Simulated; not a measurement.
# NaN, r2SCAN: a self-consistent calculation at fixed positions

Program: an electronic-structure code (development build), plane waves with its own PAW datasets. The cell is a known structure type with other elements put in, at an estimated volume. It was generated, and needn't be a real material.

## Input

Lengths are in Å, energies in eV and positions fractional. Keys for the starting density, mixing and convergence are left out.

```yaml
crystal:
  lattice:
    - [0.0, 2.433361, 2.433361]
    - [2.433361, 0.0, 2.433361]
    - [2.433361, 2.433361, 0.0]
  atoms:
    - { symbol: Na, position: [0.0, 0.0, 0.0] }
    - { symbol: "N", position: [0.5, 0.5, 0.5] }
kpoints:
  mp_grid: { grid: [6, 6, 6], shift: [0.0, 0.0, 0.0] }
magnetization:
  spin_polarized: false
scf:
  occupations: { method: fermi_dirac }
  lower_state_search: "off"
hamiltonian:
  pseudopotentials: { kind: paw }
  xc: r2scan
basis:
  ecutwfc: 500
```

## Result

- Free energy: -1869.9987 eV per cell, -934.9993 eV per atom (its zero depends on the PAW datasets)
- Energy extrapolated to zero smearing: -1869.9306 eV per cell
- Valence electrons: 14
- k-points at the start of the run: 16
- Spin: not polarised

Electrons near each atom are the smooth valence density's integral over a sphere (radii in Å: Na 1.40, N 1.02). The spheres may overlap, only waves up to 11 Å⁻¹ are summed, and the values aren't ionic charges.

| Atom | Electrons |
|---|---|
| Na 1 | 8.48 |
| N 2 | 4.33 |

Long-wave Fourier components of the smooth valence density, as its integral over the cell times exp(-iG·r), in electrons:

| h k l | d, Å | Re | Im |
|---|---|---|---|
| 0 0 1 | 2.810 | 3.39 | 0.00 |
| 0 1 0 | 2.810 | 3.39 | 0.00 |
| 1 0 0 | 2.810 | 3.39 | 0.00 |
| 1 1 1 | 2.810 | 3.39 | 0.00 |
| 0 1 1 | 2.433 | 8.67 | 0.00 |
| 1 0 1 | 2.433 | 8.67 | 0.00 |
| 1 1 0 | 2.433 | 8.67 | 0.00 |
| 1 2 1 | 1.721 | 6.10 | 0.00 |
| 2 1 1 | 1.721 | 6.10 | 0.00 |
| 0 1 -1 | 1.721 | 6.10 | 0.00 |
| 1 0 -1 | 1.721 | 6.10 | 0.00 |
| 1 1 2 | 1.721 | 6.10 | 0.00 |
| 1 -1 0 | 1.721 | 6.10 | 0.00 |
| 1 1 -1 | 1.467 | 2.97 | 0.00 |

This state isn't known to be the ground state.
